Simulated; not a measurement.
# ErB6SbBa2, a composed functional +U: a self-consistent calculation at fixed positions

Program: an electronic-structure code (development build), plane waves with its own PAW datasets. The cell is disordered. It was generated, and needn't be a real material.

## Input

Lengths are in Å, energies in eV and positions fractional. Keys for the starting density, mixing and convergence are left out.

```yaml
crystal:
  lattice:
    - [5.191526, 1.335351, -1.508968]
    - [-0.286198, 4.789796, 0.665366]
    - [-0.189831, 0.637184, 6.192217]
  symmetry: { detect: false, time_reversal: true }
  atoms:
    - { symbol: Er, position: [0.66868, 0.770303, 0.314769] }
    - { symbol: B, position: [0.829582, 0.29887, 0.084925] }
    - { symbol: B, position: [0.357779, 0.211672, 0.253317] }
    - { symbol: B, position: [0.933931, 0.549514, 0.724261] }
    - { symbol: B, position: [0.539505, 0.110139, 0.885077] }
    - { symbol: B, position: [0.596805, 0.288962, 0.489692] }
    - { symbol: B, position: [0.26707, 0.360243, 0.916869] }
    - { symbol: Sb, position: [0.546121, 0.692597, 0.723815] }
    - { symbol: Ba, position: [0.085142, 0.789096, 0.055152] }
    - { symbol: Ba, position: [0.083791, 0.163981, 0.529253] }
kpoints:
  mp_grid: { grid: [4, 4, 3], shift: [0.0, 0.5, 0.5] }
magnetization:
  spin_polarized: false
scf:
  occupations: { method: methfessel_paxton, width: 0.0472 }
hamiltonian:
  pseudopotentials: { kind: paw }
  xc: { exchange: { slater: 0.81, pbe: 0.19 }, correlation: pbesol }
  hubbard: { projectors: atomic, sites: [{ species: Er, l: f, u_eff: 7.41 }] }
basis:
  ecutwfc: 420
```

## Result

- Free energy: -30601.5282 eV per cell, -3060.1528 eV per atom (its zero depends on the PAW datasets)
- Energy extrapolated to zero smearing: -30601.5279 eV per cell
- Valence electrons: 75
- k-points at the start of the run: 24
- Spin: not polarised

Electrons near each atom are the smooth valence density's integral over a sphere (radii in Å: Er 1.40, B 1.15, Sb 1.40, Ba 1.40). The spheres may overlap, only waves up to 11 Å⁻¹ are summed, and the values aren't ionic charges.

| Atom | Electrons |
|---|---|
| Er 1 | 20.45 |
| B 2 | 2.40 |
| B 3 | 2.72 |
| B 4 | 2.81 |
| B 5 | 2.59 |
| B 6 | 2.54 |
| B 7 | 2.78 |
| Sb 8 | 13.35 |
| Ba 9 | 7.62 |
| Ba 10 | 7.73 |

Eigenvalues of the Hubbard occupation matrices (for one spin):

- Er 1 4f: 0.00 0.97 0.98 0.99 0.99 0.99 0.99

Long-wave Fourier components of the smooth valence density, as its integral over the cell times exp(-iG·r), in electrons:

| h k l | d, Å | Re | Im |
|---|---|---|---|
| 0 0 1 | 5.727 | -6.95 | -4.97 |
| 1 0 0 | 5.219 | -11.8 | 13.7 |
| 1 0 -1 | 4.676 | -4.26 | -5.66 |
| 0 1 0 | 4.582 | 0.40 | 20.7 |
| 0 1 1 | 4.235 | 4.74 | -8.27 |
| 1 1 0 | 3.907 | -14.7 | -15.2 |
| 1 0 1 | 3.359 | 13.8 | -8.21 |
| 1 -1 -1 | 3.336 | -10.2 | -2.05 |
| 1 1 1 | 3.243 | 11.0 | 21.3 |
| 1 1 -1 | 3.213 | 1.92 | -0.59 |
| 0 1 -1 | 3.155 | -6.44 | 3.85 |
| 1 -1 0 | 3.114 | 17.5 | 11.5 |
| 1 0 -2 | 2.939 | 24.3 | -4.73 |
| 0 0 2 | 2.864 | -12.3 | 5.36 |

This state isn't known to be the ground state.
